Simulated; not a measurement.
# B2ErPt6Zn2, a composed functional: a self-consistent calculation at fixed positions

Program: an electronic-structure code (development build), plane waves with its own PAW datasets. The cell is a stack of two films. It was generated, and needn't be a real material.

## Input

Lengths are in Å, energies in eV and positions fractional. Keys for the starting density, mixing and convergence are left out.

```yaml
crystal:
  lattice:
    - [4.497115, -0.038006, -0.042505]
    - [0.50933, 3.443271, 0.102025]
    - [-0.103706, 0.332908, 10.507019]
  atoms:
    - { symbol: B, position: [0.64945, 0.879122, 0.084588] }
    - { symbol: B, position: [0.715312, 0.348756, 0.145362] }
    - { symbol: Er, position: [0.165082, 0.554944, 0.10522] }
    - { symbol: Pt, position: [0.47929, 0.250597, 0.532228] }
    - { symbol: Pt, position: [0.538017, 0.269721, 0.869598] }
    - { symbol: Pt, position: [0.007886, 0.306501, 0.349206] }
    - { symbol: Pt, position: [0.999753, 0.243309, 0.686815] }
    - { symbol: Pt, position: [0.544107, 0.821488, 0.346756] }
    - { symbol: Pt, position: [0.544965, 0.765137, 0.697452] }
    - { symbol: Zn, position: [0.954301, 0.749126, 0.520962] }
    - { symbol: Zn, position: [0.018572, 0.767314, 0.858067] }
kpoints:
  mp_grid: { grid: [4, 5, 2], shift: [0.5, 0.0, 0.0] }
magnetization:
  spin_polarized: false
scf:
  occupations: { method: cold, width: 0.0106 }
  lower_state_search: "off"
hamiltonian:
  pseudopotentials: { kind: paw }
  xc: { exchange: { slater: 0.51, rpbe: 0.49 }, correlation: pbe }
basis:
  ecutwfc: 420
```

## Result

- Free energy: -92821.6795 eV per cell, -8438.3345 eV per atom (its zero depends on the PAW datasets)
- Energy extrapolated to zero smearing: -92821.6795 eV per cell
- Valence electrons: 160
- k-points at the start of the run: 20
- Spin: not polarised

Electrons near each atom are the smooth valence density's integral over a sphere (radii in Å: B 1.15, Er 1.40, Pt 1.40, Zn 1.40). The spheres may overlap, only waves up to 11 Å⁻¹ are summed, and the values aren't ionic charges.

| Atom | Electrons |
|---|---|
| B 1 | 2.67 |
| B 2 | 2.75 |
| Er 3 | 20.28 |
| Pt 4 | 17.36 |
| Pt 5 | 17.04 |
| Pt 6 | 17.06 |
| Pt 7 | 17.28 |
| Pt 8 | 17.03 |
| Pt 9 | 17.53 |
| Zn 10 | 11.93 |
| Zn 11 | 11.57 |

Long-wave Fourier components of the smooth valence density, as its integral over the cell times exp(-iG·r), in electrons:

| h k l | d, Å | Re | Im |
|---|---|---|---|
| 0 0 1 | 10.490 | -20.6 | 14.0 |
| 0 0 2 | 5.245 | -6.66 | 2.68 |
| 1 0 0 | 4.453 | 0.22 | -1.26 |
| 1 0 -1 | 4.141 | 14.5 | -3.43 |
| 1 0 1 | 4.058 | -4.19 | -19.7 |
| 0 0 3 | 3.497 | 1.21 | -12.5 |
| 1 0 -2 | 3.442 | 11.3 | 2.44 |
| 0 1 0 | 3.442 | -12.6 | -1.50 |
| 1 0 2 | 3.349 | -13.8 | -13.5 |
| 0 1 1 | 3.333 | -7.32 | 15.2 |
| 0 1 -1 | 3.212 | -17.3 | -3.73 |
| 0 1 2 | 2.964 | -0.12 | 10.7 |
| 1 1 0 | 2.928 | -15.5 | 12.2 |
| 1 1 1 | 2.845 | 8.61 | 32.2 |

This state isn't known to be the ground state.
